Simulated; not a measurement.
# Sr2I2As2, a composed functional: a self-consistent calculation at fixed positions

Program: an electronic-structure code (development build), plane waves with its own PAW datasets. The cell is a known structure type with other elements put in, then strained and with its atoms displaced. It was generated, and needn't be a real material.

## Input

Lengths are in Å, energies in eV and positions fractional. Keys for the starting density, mixing and convergence are left out.

```yaml
crystal:
  lattice:
    - [4.986659, 0.024146, 0.003789]
    - [-2.472419, 4.306993, 0.001439]
    - [0.006936, 0.007047, 9.102967]
  atoms:
    - { symbol: Sr, position: [0.034929, 0.075837, 0.027235] }
    - { symbol: Sr, position: [0.985385, 0.972871, 0.527542] }
    - { symbol: I, position: [0.343944, 0.719035, 0.788701] }
    - { symbol: I, position: [0.671178, 0.299486, 0.258033] }
    - { symbol: As, position: [0.313765, 0.677287, 0.245777] }
    - { symbol: As, position: [0.606173, 0.31932, 0.785966] }
kpoints:
  mp_grid: { grid: [4, 4, 2], shift: [0.0, 0.5, 0.5] }
magnetization:
  spin_polarized: false
scf:
  occupations: { method: methfessel_paxton, width: 0.012 }
  lower_state_search: "off"
hamiltonian:
  pseudopotentials: { kind: paw }
  xc: { exchange: { rpw86: 0.88, b88: 0.12 }, correlation: vwn5 }
total_charge: 1
basis:
  ecutwfc: 420
```

## Result

- Free energy: -32348.0560 eV per cell, -5391.3427 eV per atom (its zero depends on the PAW datasets)
- Energy extrapolated to zero smearing: -32348.0560 eV per cell
- Valence electrons: 83
- k-points at the start of the run: 16
- Spin: not polarised

Electrons near each atom are the smooth valence density's integral over a sphere (radii in Å: Sr 1.40, I 1.40, As 1.40). The spheres may overlap, only waves up to 11 Å⁻¹ are summed, and the values aren't ionic charges.

| Atom | Electrons |
|---|---|
| Sr 1 | 7.95 |
| Sr 2 | 7.88 |
| I 3 | 15.14 |
| I 4 | 15.12 |
| As 5 | 13.95 |
| As 6 | 13.98 |

Long-wave Fourier components of the smooth valence density, as its integral over the cell times exp(-iG·r), in electrons:

| h k l | d, Å | Re | Im |
|---|---|---|---|
| 0 0 1 | 9.103 | 6.65 | -0.80 |
| 0 0 2 | 4.551 | -35.8 | 7.75 |
| 1 0 0 | 4.337 | -15.2 | -3.99 |
| 0 1 0 | 4.319 | -5.17 | -1.63 |
| 1 -1 0 | 4.301 | -16.4 | -1.78 |
| 1 0 1 | 3.918 | -1.15 | -8.69 |
| 1 0 -1 | 3.912 | -6.02 | 1.71 |
| 0 1 1 | 3.904 | -5.09 | -0.47 |
| 0 1 -1 | 3.900 | 0.80 | -4.23 |
| 1 -1 1 | 3.889 | 0.58 | 7.28 |
| 1 -1 -1 | 3.888 | -5.75 | -2.99 |
| 1 0 2 | 3.143 | 30.1 | -8.09 |
| 1 0 -2 | 3.136 | 30.8 | 11.5 |
| 0 1 2 | 3.135 | 22.3 | -7.31 |

This state isn't known to be the ground state.
